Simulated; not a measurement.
# Cu2Si8La2, a composed functional +U: a self-consistent calculation at fixed positions

Program: an electronic-structure code (development build), plane waves with its own PAW datasets. The cell is a known structure type with other elements put in, at an estimated volume. It was generated, and needn't be a real material.

## Input

Lengths are in Å, energies in eV and positions fractional. Keys for the starting density, mixing and convergence are left out.

```yaml
crystal:
  lattice:
    - [4.018957, 0.0, 0.0]
    - [2.009479, -7.57412, 0.0]
    - [0.0, 0.0, -6.595098]
  atoms:
    - { symbol: Cu, position: [0.763, 0.474, 0.75] }
    - { symbol: Cu, position: [0.237, 0.526, 0.25] }
    - { symbol: Si, position: [0.311, 0.378, 0.945] }
    - { symbol: Si, position: [0.689, 0.622, 0.445] }
    - { symbol: Si, position: [0.689, 0.622, 0.055] }
    - { symbol: Si, position: [0.311, 0.378, 0.555] }
    - { symbol: Si, position: [0.933, 0.134, 0.75] }
    - { symbol: Si, position: [0.067, 0.866, 0.25] }
    - { symbol: La, position: [0.119, 0.762, 0.75] }
    - { symbol: La, position: [0.881, 0.238, 0.25] }
    - { symbol: Si, position: [0.5, 0.0, 0.0] }
    - { symbol: Si, position: [0.5, 0.0, 0.5] }
kpoints:
  mp_grid: { grid: [5, 3, 3], shift: [0.0, 0.0, 0.5] }
magnetization:
  spin_polarized: false
scf:
  occupations: { method: fermi_dirac }
  lower_state_search: "off"
hamiltonian:
  pseudopotentials: { kind: paw }
  xc: { exchange: r2scan, correlation: pbesol }
  hubbard:
    projectors: all-electron-ortho-atomic
    sites: [{ species: Cu, l: d, u_eff: 3.34 }]
basis:
  ecutwfc: 500
```

## Result

- Free energy: -30949.4481 eV per cell, -2579.1207 eV per atom (its zero depends on the PAW datasets)
- Energy extrapolated to zero smearing: -30949.3722 eV per cell
- Valence electrons: 92
- k-points at the start of the run: 16
- Spin: not polarised

Electrons near each atom are the smooth valence density's integral over a sphere (radii in Å: Cu 1.40, Si 1.40, La 1.40). The spheres may overlap, only waves up to 11 Å⁻¹ are summed, and the values aren't ionic charges.

| Atom | Electrons |
|---|---|
| Cu 1 | 19.19 |
| Cu 2 | 19.19 |
| Si 3 | 3.49 |
| Si 4 | 3.49 |
| Si 5 | 3.49 |
| Si 6 | 3.49 |
| Si 7 | 3.25 |
| Si 8 | 3.25 |
| La 9 | 8.40 |
| La 10 | 8.40 |
| Si 11 | 3.18 |
| Si 12 | 3.18 |

Eigenvalues of the Hubbard occupation matrices (for one spin):

- Cu 1 3d: 0.96 0.97 0.97 0.97 0.98
- Cu 2 3d: 0.96 0.97 0.97 0.97 0.98

Long-wave Fourier components of the smooth valence density, as its integral over the cell times exp(-iG·r), in electrons:

| h k l | d, Å | Re | Im |
|---|---|---|---|
| 0 1 0 | 7.574 | -32.8 | 0.00 |
| 0 1 1 | 4.974 | -3.00 | 0.00 |
| 0 1 -1 | 4.974 | 3.00 | 0.00 |
| 1 0 0 | 3.885 | 7.98 | 0.00 |
| 1 1 0 | 3.885 | 7.99 | 0.00 |
| 0 2 0 | 3.787 | 22.7 | 0.00 |
| 1 0 1 | 3.347 | -23.5 | 0.00 |
| 1 0 -1 | 3.347 | 23.5 | 0.00 |
| 1 1 1 | 3.347 | 23.5 | 0.00 |
| 1 1 -1 | 3.347 | -23.5 | 0.00 |
| 0 0 2 | 3.297 | -35.5 | 0.00 |
| 0 2 1 | 3.284 | -10.3 | 0.00 |
| 0 2 -1 | 3.284 | 10.3 | 0.00 |
| 1 2 0 | 3.144 | -9.70 | 0.00 |

This state isn't known to be the ground state.
